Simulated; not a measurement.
# KCrF6Cs2, r2SCAN: a self-consistent calculation at fixed positions

Program: an electronic-structure code (development build), plane waves with its own PAW datasets. The cell is strained, with displaced atoms. It was generated, and needn't be a real material.

## Input

Lengths are in Å, energies in eV and positions fractional. Keys for the starting density, mixing and convergence are left out.

```yaml
crystal:
  lattice:
    - [0.097588, 4.580051, 4.469539]
    - [4.586014, 0.052649, 4.514478]
    - [4.507446, 4.546422, 0.131216]
  atoms:
    - { symbol: K, position: [0.47056, 0.466045, 0.560609] }
    - { symbol: Cr, position: [0.95922, 0.999152, 0.023787] }
    - { symbol: F, position: [0.810371, 0.200939, 0.212809] }
    - { symbol: F, position: [0.229576, 0.766929, 0.209239] }
    - { symbol: F, position: [0.233478, 0.764034, 0.796867] }
    - { symbol: F, position: [0.781045, 0.222087, 0.801217] }
    - { symbol: F, position: [0.224783, 0.214081, 0.790764] }
    - { symbol: F, position: [0.810013, 0.815695, 0.216037] }
    - { symbol: Cs, position: [0.249453, 0.255574, 0.257867] }
    - { symbol: Cs, position: [0.755841, 0.714724, 0.750794] }
kpoints:
  mp_grid: { grid: [4, 4, 4], shift: [0.5, 0.5, 0.5] }
magnetization:
  spin_polarized: false
scf:
  occupations: { method: fermi_dirac, width: 0.0644 }
  lower_state_search: "off"
hamiltonian:
  pseudopotentials: { kind: paw }
  xc: r2scan
basis:
  ecutwfc: 500
```

## Result

- Free energy: -21163.4513 eV per cell, -2116.3451 eV per atom (its zero depends on the PAW datasets)
- Energy extrapolated to zero smearing: -21163.3582 eV per cell
- Valence electrons: 83
- k-points at the start of the run: 32
- Spin: not polarised

Electrons near each atom are the smooth valence density's integral over a sphere (radii in Å: K 1.40, Cr 1.40, F 0.96, Cs 1.40). The spheres may overlap, only waves up to 11 Å⁻¹ are summed, and the values aren't ionic charges.

| Atom | Electrons |
|---|---|
| K 1 | 7.96 |
| Cr 2 | 16.09 |
| F 3 | 6.79 |
| F 4 | 6.72 |
| F 5 | 6.73 |
| F 6 | 6.78 |
| F 7 | 6.75 |
| F 8 | 7.06 |
| Cs 9 | 6.69 |
| Cs 10 | 6.70 |

Long-wave Fourier components of the smooth valence density, as its integral over the cell times exp(-iG·r), in electrons:

| h k l | d, Å | Re | Im |
|---|---|---|---|
| 1 1 1 | 5.290 | 17.5 | -0.25 |
| 0 1 0 | 5.208 | 11.8 | -1.68 |
| 1 0 0 | 5.136 | 13.3 | 0.47 |
| 0 0 1 | 5.085 | 15.0 | 0.77 |
| 1 0 1 | 4.536 | 20.8 | -2.70 |
| 0 1 1 | 4.495 | 21.0 | -5.74 |
| 1 1 0 | 4.423 | 21.9 | 6.40 |
| 1 2 1 | 3.217 | 13.7 | 5.55 |
| 1 1 2 | 3.199 | 12.6 | -3.35 |
| 2 1 1 | 3.198 | 13.2 | 6.20 |
| 1 -1 0 | 3.187 | 11.6 | 4.59 |
| 0 1 -1 | 3.137 | 11.6 | 6.75 |
| 1 0 -1 | 3.092 | 11.0 | 8.47 |
| 2 1 2 | 2.755 | 2.18 | 1.50 |

This state isn't known to be the ground state.
